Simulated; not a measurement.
# Fe4Sb4S4, a composed functional: a self-consistent calculation at fixed positions

Program: an electronic-structure code (development build), plane waves with its own PAW datasets. The cell is strained, with displaced atoms. It was generated, and needn't be a real material.

## Input

Lengths are in Å, energies in eV and positions fractional. Keys for the starting density, mixing and convergence are left out.

```yaml
crystal:
  lattice:
    - [5.974998, -0.049341, -0.041316]
    - [-0.048603, 5.829337, 0.086199]
    - [2.212565, 0.062473, 5.733176]
  atoms:
    - { symbol: Fe, position: [0.702511, 0.986452, 0.317302] }
    - { symbol: Fe, position: [0.310868, 0.509992, 0.16992] }
    - { symbol: Fe, position: [0.301465, 0.999078, 0.69772] }
    - { symbol: Fe, position: [0.708588, 0.500233, 0.8133] }
    - { symbol: Sb, position: [0.141547, 0.121934, 0.160376] }
    - { symbol: Sb, position: [0.8433, 0.635494, 0.372297] }
    - { symbol: Sb, position: [0.828683, 0.851382, 0.844339] }
    - { symbol: Sb, position: [0.143833, 0.375146, 0.626958] }
    - { symbol: S, position: [0.606956, 0.133519, 0.713351] }
    - { symbol: S, position: [0.37365, 0.647297, 0.845677] }
    - { symbol: S, position: [0.366793, 0.850122, 0.323892] }
    - { symbol: S, position: [0.65062, 0.336987, 0.15813] }
kpoints:
  mp_grid: { grid: [3, 3, 3], shift: [0.0, 0.0, 0.5] }
magnetization:
  spin_polarized: false
scf:
  occupations: { method: gaussian, width: 0.0134 }
  lower_state_search: "off"
hamiltonian:
  pseudopotentials: { kind: paw }
  xc:
    exchange: { pbe: { weight: 1.0, kappa: 0.964, mu: 0.2262 } }
    correlation: { pbe: { weight: 1.0, beta: 0.0384 } }
basis:
  ecutwfc: 420
```

## Result

- Free energy: -47629.2090 eV per cell, -3969.1007 eV per atom (its zero depends on the PAW datasets)
- Energy extrapolated to zero smearing: -47629.2090 eV per cell
- Valence electrons: 148
- k-points at the start of the run: 14
- Spin: not polarised

Electrons near each atom are the smooth valence density's integral over a sphere (radii in Å: Fe 1.40, Sb 1.40, S 1.32). The spheres may overlap, only waves up to 11 Å⁻¹ are summed, and the values aren't ionic charges.

| Atom | Electrons |
|---|---|
| Fe 1 | 16.35 |
| Fe 2 | 16.46 |
| Fe 3 | 16.33 |
| Fe 4 | 16.69 |
| Sb 5 | 13.22 |
| Sb 6 | 13.28 |
| Sb 7 | 13.38 |
| Sb 8 | 13.18 |
| S 9 | 5.71 |
| S 10 | 5.74 |
| S 11 | 5.60 |
| S 12 | 5.52 |

Long-wave Fourier components of the smooth valence density, as its integral over the cell times exp(-iG·r), in electrons:

| h k l | d, Å | Re | Im |
|---|---|---|---|
| 0 1 0 | 5.827 | -0.07 | 4.27 |
| 0 0 1 | 5.747 | 0.27 | 1.23 |
| 1 0 0 | 5.588 | -2.23 | 2.46 |
| 1 0 1 | 4.984 | -6.15 | -2.11 |
| 0 1 1 | 4.152 | -7.22 | -1.86 |
| 1 -1 0 | 4.086 | 16.8 | 0.73 |
| 0 1 -1 | 4.034 | -6.60 | 1.22 |
| 1 1 0 | 3.982 | -19.0 | -2.39 |
| 1 1 1 | 3.791 | 42.1 | -4.80 |
| 1 -1 1 | 3.784 | 39.1 | -2.82 |
| 1 0 -1 | 3.443 | -2.12 | 0.20 |
| 1 0 2 | 3.028 | -44.6 | -2.61 |
| 1 -1 -1 | 3.008 | -9.27 | 2.37 |
| 2 0 1 | 2.958 | -2.45 | -0.56 |

This state isn't known to be the ground state.
